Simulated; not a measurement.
# O8Ta2In2, r2SCAN: a self-consistent calculation at fixed positions

Program: an electronic-structure code (development build), plane waves with its own PAW datasets. The cell is a slab in vacuum. It was generated, and needn't be a real material.

## Input

Lengths are in Å, energies in eV and positions fractional. Keys for the starting density, mixing and convergence are left out.

```yaml
crystal:
  lattice:
    - [5.249887, 0.0, 0.0]
    - [-0.032535, 5.873534, 0.0]
    - [0.0, 0.0, 21.00281992]
  atoms:
    - { symbol: O, position: [0.475307, 0.069787, 0.5797109] }
    - { symbol: O, position: [0.130784, 0.138891, 0.47954885] }
    - { symbol: O, position: [0.592102, 0.872889, 0.47337254] }
    - { symbol: O, position: [0.983727, 0.860825, 0.57981648] }
    - { symbol: O, position: [0.019628, 0.360473, 0.59270525] }
    - { symbol: O, position: [0.620582, 0.369776, 0.4621836] }
    - { symbol: O, position: [0.103958, 0.591045, 0.47113655] }
    - { symbol: O, position: [0.521805, 0.577874, 0.59529244] }
    - { symbol: Ta, position: [0.771336, 0.672612, 0.41101566] }
    - { symbol: Ta, position: [0.230848, 0.313614, 0.40470756] }
    - { symbol: In, position: [0.805431, 0.163437, 0.52596849] }
    - { symbol: In, position: [0.27989, 0.815822, 0.53102306] }
kpoints:
  mp_grid: { grid: [4, 3, 1], shift: [0.5, 0.5, 0.0] }
magnetization:
  spin_polarized: false
scf:
  occupations: { method: fermi_dirac, width: 0.0382 }
  lower_state_search: "off"
hamiltonian:
  pseudopotentials: { kind: paw }
  xc: r2scan
efield:
  axis: 3
  dipole_correction: true
  amplitude: -0.281
basis:
  ecutwfc: 500
```

## Result

- Free energy: -35639.0024 eV per cell, -2969.9169 eV per atom (its zero depends on the PAW datasets)
- Energy extrapolated to zero smearing: -35638.9634 eV per cell
- Valence electrons: 100
- k-points at the start of the run: 6
- Spin: not polarised

Electrons near each atom are the smooth valence density's integral over a sphere (radii in Å: O 0.95, Ta 1.40, In 1.40). The spheres may overlap, only waves up to 11 Å⁻¹ are summed, and the values aren't ionic charges.

| Atom | Electrons |
|---|---|
| O 1 | 5.44 |
| O 2 | 5.74 |
| O 3 | 5.69 |
| O 4 | 5.51 |
| O 5 | 5.24 |
| O 6 | 5.59 |
| O 7 | 5.61 |
| O 8 | 5.17 |
| Ta 9 | 10.80 |
| Ta 10 | 10.86 |
| In 11 | 11.74 |
| In 12 | 11.99 |

Long-wave Fourier components of the smooth valence density, as its integral over the cell times exp(-iG·r), in electrons:

| h k l | d, Å | Re | Im |
|---|---|---|---|
| 0 0 1 | 21.003 | -90.3 | -0.95 |
| 0 0 2 | 10.501 | 65.1 | 0.61 |
| 0 0 3 | 7.001 | -33.8 | 0.91 |
| 0 1 0 | 5.873 | 0.00 | -0.81 |
| 0 1 1 | 5.657 | -3.08 | 7.30 |
| 0 1 -1 | 5.657 | -0.59 | -6.15 |
| 0 0 4 | 5.251 | 6.46 | -2.29 |
| 1 0 0 | 5.250 | 3.75 | -1.23 |
| 0 1 2 | 5.126 | 8.39 | -11.8 |
| 0 1 -2 | 5.126 | 4.28 | 11.8 |
| 1 0 1 | 5.093 | -2.92 | 0.21 |
| 1 0 -1 | 5.093 | -3.79 | 1.82 |
| 1 0 2 | 4.696 | 1.31 | 0.51 |
| 1 0 -2 | 4.696 | 3.42 | -1.52 |

This state isn't known to be the ground state.
